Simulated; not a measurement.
# Ce2Ni10, r2SCAN: a self-consistent calculation at fixed positions

Program: an electronic-structure code (development build), plane waves with its own PAW datasets. The cell is a known structure type with other elements put in, at an estimated volume. It was generated, and needn't be a real material.

## Input

Lengths are in Å, energies in eV and positions fractional. Keys for the starting density, mixing and convergence are left out.

```yaml
crystal:
  lattice:
    - [0.0, 8.626492, 0.0]
    - [4.98051177, 0.0, 0.0]
    - [0.0, 0.0, 4.03523153]
  atoms:
    - { symbol: Ce, position: [0.0, 0.0, 0.0] }
    - { symbol: Ce, position: [0.5, 0.5, 0.0] }
    - { symbol: Ni, position: [0.0, 0.5, 0.5] }
    - { symbol: Ni, position: [0.5, 0.0, 0.5] }
    - { symbol: Ni, position: [0.25, 0.25, 0.5] }
    - { symbol: Ni, position: [0.75, 0.75, 0.5] }
    - { symbol: Ni, position: [0.25, 0.75, 0.5] }
    - { symbol: Ni, position: [0.75, 0.25, 0.5] }
    - { symbol: Ni, position: [0.33335, 0.99995, 0.0] }
    - { symbol: Ni, position: [0.83335, 0.49995, 0.0] }
    - { symbol: Ni, position: [0.16665, 0.49995, 0.0] }
    - { symbol: Ni, position: [0.66665, 0.99995, 0.0] }
kpoints:
  mp_grid: { grid: [2, 4, 5], shift: [0.0, 0.5, 0.5] }
magnetization:
  spin_polarized: true
scf:
  occupations: { method: fermi_dirac, width: 0.0113 }
hamiltonian:
  pseudopotentials: { kind: paw }
  xc: r2scan
basis:
  ecutwfc: 500
```

## Result

- Free energy: -71635.4340 eV per cell, -5969.6195 eV per atom (its zero depends on the PAW datasets)
- Energy extrapolated to zero smearing: -71635.4320 eV per cell
- Valence electrons: 204
- k-points at the start of the run: 12
- Spin: collinear

Electrons near each atom are the smooth valence density's integral over a sphere (radii in Å: Ce 1.40, Ni 1.38). The spheres may overlap, only waves up to 11 Å⁻¹ are summed, and the values aren't ionic charges. The spin moments are the program's own, from other spheres that don't overlap.

| Atom | Electrons | Spin moment, μB |
|---|---|---|
| Ce 1 | 9.30 | -0.62 |
| Ce 2 | 9.30 | -0.62 |
| Ni 3 | 17.87 | 0.49 |
| Ni 4 | 17.87 | 0.49 |
| Ni 5 | 17.87 | 0.45 |
| Ni 6 | 17.87 | 0.45 |
| Ni 7 | 17.87 | 0.45 |
| Ni 8 | 17.87 | 0.45 |
| Ni 9 | 17.84 | 0.39 |
| Ni 10 | 17.84 | 0.39 |
| Ni 11 | 17.84 | 0.39 |
| Ni 12 | 17.84 | 0.39 |

Long-wave Fourier components of the smooth valence density, as its integral over the cell times exp(-iG·r), in electrons:

| h k l | d, Å | Re | Im |
|---|---|---|---|
| 1 1 0 | 4.313 | -48.0 | -0.01 |
| 1 -1 0 | 4.313 | -48.0 | 0.01 |
| 2 0 0 | 4.313 | -47.9 | 0.00 |
| 0 0 1 | 4.035 | -16.9 | 0.00 |
| 1 1 1 | 2.947 | 8.78 | -0.01 |
| 1 1 -1 | 2.947 | 8.78 | -0.01 |
| 1 -1 1 | 2.947 | 8.78 | 0.01 |
| 1 -1 -1 | 2.947 | 8.78 | 0.01 |
| 2 0 1 | 2.947 | 8.80 | 0.00 |
| 2 0 -1 | 2.947 | 8.80 | 0.00 |
| 0 2 0 | 2.490 | 30.5 | 0.03 |
| 3 1 0 | 2.490 | 30.5 | 0.02 |
| 3 -1 0 | 2.490 | 30.5 | -0.02 |
| 2 2 0 | 2.157 | 48.3 | -0.01 |

This state isn't known to be the ground state. An open f shell has many self-consistent states, and a run often ends in a higher one.
